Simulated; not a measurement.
# Ge4Pt4Se4, PBE with spin-orbit coupling: a self-consistent calculation at fixed positions

Program: an electronic-structure code (development build), plane waves with its own PAW datasets. The cell is strained, with displaced atoms. It was generated, and needn't be a real material.

## Input

Lengths are in Å, energies in eV and positions fractional. Keys for the starting density, mixing and convergence are left out.

```yaml
crystal:
  lattice:
    - [5.963065, 0.002761, -0.008517]
    - [0.002787, 6.038311, -0.019478]
    - [-0.008484, -0.019221, 5.928028]
  atoms:
    - { symbol: Ge, position: [0.385706, 0.140014, 0.606938] }
    - { symbol: Ge, position: [0.614154, 0.858278, 0.124123] }
    - { symbol: Ge, position: [0.116429, 0.13389, 0.117754] }
    - { symbol: Ge, position: [0.902121, 0.864547, 0.58798] }
    - { symbol: Pt, position: [0.033667, 0.739066, 0.991889] }
    - { symbol: Pt, position: [0.991496, 0.255596, 0.484361] }
    - { symbol: Pt, position: [0.477378, 0.728245, 0.498521] }
    - { symbol: Pt, position: [0.491753, 0.252948, 0.005425] }
    - { symbol: Se, position: [0.618241, 0.36992, 0.386248] }
    - { symbol: Se, position: [0.376764, 0.600583, 0.883262] }
    - { symbol: Se, position: [0.886783, 0.379448, 0.909736] }
    - { symbol: Se, position: [0.117465, 0.626282, 0.361774] }
kpoints:
  mp_grid: { grid: [3, 3, 3], shift: [0.5, 0.5, 0.0] }
magnetization:
  noncollinear: true
  spin_orbit: true
scf:
  occupations: { method: cold, width: 0.0179 }
hamiltonian:
  pseudopotentials: { kind: paw_fr }
  xc: pbe
basis:
  ecutwfc: 420
```

## Result

- Free energy: -89291.5599 eV per cell, -7440.9633 eV per atom (its zero depends on the PAW datasets)
- Energy extrapolated to zero smearing: -89291.5599 eV per cell
- Valence electrons: 192
- k-points at the start of the run: 14
- Spin: spinor wavefunctions, with every site's spin moment under 0.01 μB

Electrons near each atom are the smooth valence density's integral over a sphere (radii in Å: Ge 1.40, Pt 1.40, Se 1.40). The spheres may overlap, only waves up to 11 Å⁻¹ are summed, and the values aren't ionic charges.

| Atom | Electrons |
|---|---|
| Ge 1 | 13.05 |
| Ge 2 | 12.93 |
| Ge 3 | 13.22 |
| Ge 4 | 13.03 |
| Pt 5 | 17.39 |
| Pt 6 | 17.28 |
| Pt 7 | 17.27 |
| Pt 8 | 17.36 |
| Se 9 | 15.46 |
| Se 10 | 15.57 |
| Se 11 | 15.32 |
| Se 12 | 15.52 |

Long-wave Fourier components of the smooth valence density, as the integral over the cell of the density times exp(-iG·r), in electrons:

| h k l | d, Å | Re | Im |
|---|---|---|---|
| 0 1 0 | 6.038 | -13.3 | -1.61 |
| 1 0 0 | 5.963 | 1.13 | -7.24 |
| 0 0 1 | 5.928 | 0.40 | -7.25 |
| 1 1 0 | 4.245 | 8.15 | 2.97 |
| 0 1 -1 | 4.244 | -2.87 | -0.07 |
| 1 -1 0 | 4.241 | -4.62 | -1.17 |
| 0 1 1 | 4.216 | -3.75 | -2.00 |
| 1 0 -1 | 4.210 | -1.09 | -0.82 |
| 1 0 1 | 4.198 | 3.10 | -5.14 |
| 1 1 -1 | 3.462 | -1.84 | 10.9 |
| 1 -1 1 | 3.453 | -2.24 | -9.27 |
| 1 -1 -1 | 3.445 | -4.32 | -13.2 |
| 1 1 1 | 3.441 | -4.87 | 13.2 |
| 0 2 0 | 3.019 | -46.3 | -2.88 |

This state isn't known to be the ground state.
